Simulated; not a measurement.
# TaNiN2, a composed functional: a self-consistent calculation at fixed positions

Program: an electronic-structure code (development build), plane waves with its own PAW datasets. The cell is a known structure type with other elements put in, at an estimated volume. It was generated, and needn't be a real material.

## Input

Lengths are in Å, energies in eV and positions fractional. Keys for the starting density, mixing and convergence are left out.

```yaml
crystal:
  lattice:
    - [3.043906, 0.0, 0.0]
    - [-1.521953, 2.636104, 0.0]
    - [0.0, -1.7574, 5.641972]
  atoms:
    - { symbol: Ta, position: [0.5, 0.0, 0.5] }
    - { symbol: Ni, position: [0.0, 0.0, 0.0], spin: 2.0 }
    - { symbol: "N", position: [0.119, 0.238, 0.357] }
    - { symbol: "N", position: [0.881, 0.762, 0.643] }
kpoints:
  mp_grid: { grid: [7, 7, 3], shift: [0, 0, 0] }
magnetization:
  spin_polarized: true
scf:
  occupations: { method: fermi_dirac }
hamiltonian:
  pseudopotentials: { kind: paw }
  xc:
    exchange: pbe
    correlation: pbe
    exx: [{ coeff: 0.23, omega: 0.838 }, { coeff: 0.043 }]
basis:
  ecutwfc: 420
```

## Result

- Free energy: -16537.7054 eV per cell, -4134.4263 eV per atom (its zero depends on the PAW datasets)
- Energy extrapolated to zero smearing: -16537.6905 eV per cell
- Valence electrons: 41
- k-points at the start of the run: 44
- Spin: collinear
- Total spin moment of the cell: about 1.0 μB

Electrons near each atom are the smooth valence density's integral over a sphere (radii in Å: Ta 1.40, Ni 1.38, N 1.02). The spheres may overlap, only waves up to 11 Å⁻¹ are summed, and the values aren't ionic charges. The spin moments are the program's own, from other spheres that don't overlap.

| Atom | Electrons | Spin moment, μB |
|---|---|---|
| Ta 1 | 12.74 | 0.00 |
| Ni 2 | 17.40 | 1.09 |
| N 3 | 5.40 | 0.00 |
| N 4 | 5.40 | 0.00 |

Long-wave Fourier components of the smooth valence density, as its integral over the cell times exp(-iG·r), in electrons:

| h k l | d, Å | Re | Im |
|---|---|---|---|
| 0 0 1 | 5.642 | 0.37 | 0.00 |
| 0 0 2 | 2.821 | 17.8 | 0.00 |
| 1 0 0 | 2.605 | 11.7 | 0.00 |
| 1 -1 0 | 2.605 | 11.7 | 0.00 |
| 0 1 -1 | 2.605 | 11.8 | 0.00 |
| 1 0 -1 | 2.517 | 17.9 | 0.00 |
| 1 -1 1 | 2.517 | 17.9 | 0.00 |
| 0 1 0 | 2.517 | 18.0 | 0.00 |
| 1 0 1 | 2.237 | 10.7 | 0.00 |
| 1 -1 -1 | 2.237 | 10.7 | 0.00 |
| 0 1 -2 | 2.237 | 10.7 | 0.00 |
| 1 0 -2 | 2.080 | 3.22 | 0.00 |
| 1 -1 2 | 2.080 | 3.22 | 0.00 |
| 0 1 1 | 2.080 | 3.26 | 0.00 |

A later search on this cell and these settings reached a state 1.5 meV per atom lower, so the state above isn't the ground state.
